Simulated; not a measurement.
# CdHf, a composed functional: a self-consistent calculation at fixed positions

Program: an electronic-structure code (development build), plane waves with its own PAW datasets. The cell is a known structure type with other elements put in, then strained and with its atoms displaced. It was generated, and needn't be a real material.

## Input

Lengths are in Å, energies in eV and positions fractional. Keys for the starting density, mixing and convergence are left out.

```yaml
crystal:
  lattice:
    - [3.549874, -0.019172, 0.011118]
    - [-0.019172, 3.457781, 0.008745]
    - [0.011118, 0.008745, 3.509736]
  atoms:
    - { symbol: Cd, position: [0.539113, 0.489732, 0.482345] }
    - { symbol: Hf, position: [0.980763, 0.026564, 0.985812] }
kpoints:
  mp_grid: { grid: [5, 5, 5], shift: [0.0, 0.5, 0.0] }
magnetization:
  spin_polarized: false
scf:
  occupations: { method: fermi_dirac, width: 0.0102 }
  lower_state_search: "off"
hamiltonian:
  pseudopotentials: { kind: paw }
  xc: { exchange: rpbe, correlation: pbe }
basis:
  ecutwfc: 420
```

## Result

- Free energy: -23996.1313 eV per cell, -11998.0656 eV per atom (its zero depends on the PAW datasets)
- Energy extrapolated to zero smearing: -23996.1313 eV per cell
- Valence electrons: 46
- k-points at the start of the run: 63
- Spin: not polarised

Electrons near each atom are the smooth valence density's integral over a sphere (radii in Å: Cd 1.40, Hf 1.40). The spheres may overlap, only waves up to 11 Å⁻¹ are summed, and the values aren't ionic charges.

| Atom | Electrons |
|---|---|
| Cd 1 | 18.96 |
| Hf 2 | 23.83 |

Long-wave Fourier components of the smooth valence density, as its integral over the cell times exp(-iG·r), in electrons:

| h k l | d, Å | Re | Im |
|---|---|---|---|
| 1 0 0 | 3.550 | 4.55 | 5.97 |
| 0 0 1 | 3.510 | 4.22 | 0.05 |
| 0 1 0 | 3.458 | 3.94 | -4.11 |
| 1 0 1 | 2.504 | 26.3 | 1.58 |
| 1 -1 0 | 2.490 | 25.5 | 0.72 |
| 1 0 -1 | 2.488 | 25.9 | -3.57 |
| 0 1 1 | 2.469 | 26.2 | 0.85 |
| 1 1 0 | 2.463 | 26.2 | -2.76 |
| 0 1 -1 | 2.457 | 25.8 | -4.29 |
| 1 -1 1 | 2.032 | 2.36 | 6.39 |
| 1 -1 -1 | 2.030 | 3.61 | 6.24 |
| 1 1 1 | 2.024 | 3.03 | 1.18 |
| 1 1 -1 | 2.009 | 3.28 | 1.00 |
| 2 0 0 | 1.775 | 17.1 | -1.16 |

This state isn't known to be the ground state.
